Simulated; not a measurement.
# Li3, PBE: a self-consistent calculation at fixed positions

Program: an electronic-structure code (development build), plane waves with its own PAW datasets. The cell is a crystal's, with a point defect. It was generated, and needn't be a real material.

## Input

Lengths are in Å, energies in eV and positions fractional. Keys for the starting density, mixing and convergence are left out.

```yaml
crystal:
  lattice:
    - [-4.292941, -0.017184, -0.023486]
    - [0.023486, 0.088145, 4.155332]
    - [2.175398, 4.463477, 2.177554]
  atoms:
    - { symbol: Li, position: [0.94505, 0.947285, 0.995345] }
    - { symbol: Li, position: [0.540778, 0.514972, 0.0259] }
    - { symbol: Li, position: [0.718957, 0.745708, 0.500794] }
kpoints:
  mp_grid: { grid: [5, 5, 4], shift: [0.0, 0.0, 0.5] }
magnetization:
  spin_polarized: false
scf:
  occupations: { method: fermi_dirac }
  lower_state_search: "off"
hamiltonian:
  pseudopotentials: { kind: paw }
  xc: pbe
basis:
  ecutwfc: 420
```

## Result

- Free energy: -613.2722 eV per cell, -204.4241 eV per atom (its zero depends on the PAW datasets)
- Energy extrapolated to zero smearing: -613.2430 eV per cell
- Valence electrons: 9
- k-points at the start of the run: 50
- Spin: not polarised

Electrons near each atom are the smooth valence density's integral over a sphere (radii in Å: Li 1.40). The spheres may overlap, only waves up to 11 Å⁻¹ are summed, and the values aren't ionic charges.

| Atom | Electrons |
|---|---|
| Li 1 | 2.45 |
| Li 2 | 2.45 |
| Li 3 | 2.41 |

Long-wave Fourier components of the smooth valence density, as its integral over the cell times exp(-iG·r), in electrons:

| h k l | d, Å | Re | Im |
|---|---|---|---|
| 0 0 1 | 4.408 | 2.20 | -0.28 |
| 1 0 -1 | 3.871 | 0.30 | -1.12 |
| 1 0 0 | 3.848 | -0.45 | 3.18 |
| 0 1 1 | 3.818 | -0.02 | -0.75 |
| 0 1 0 | 3.699 | -0.15 | 2.79 |
| 1 -1 -1 | 3.001 | 1.71 | -0.33 |
| 1 1 0 | 2.969 | 1.21 | 0.10 |
| 1 -1 -2 | 2.522 | 4.87 | 0.48 |
| 1 1 1 | 2.490 | 4.27 | 0.61 |
| 0 1 2 | 2.447 | -0.01 | 2.89 |
| 1 -1 0 | 2.441 | 4.87 | 0.03 |
| 1 1 -1 | 2.435 | 4.48 | 1.04 |
| 1 0 -2 | 2.433 | -0.38 | 1.91 |
| 1 0 1 | 2.416 | 0.33 | -0.29 |

This state isn't known to be the ground state.
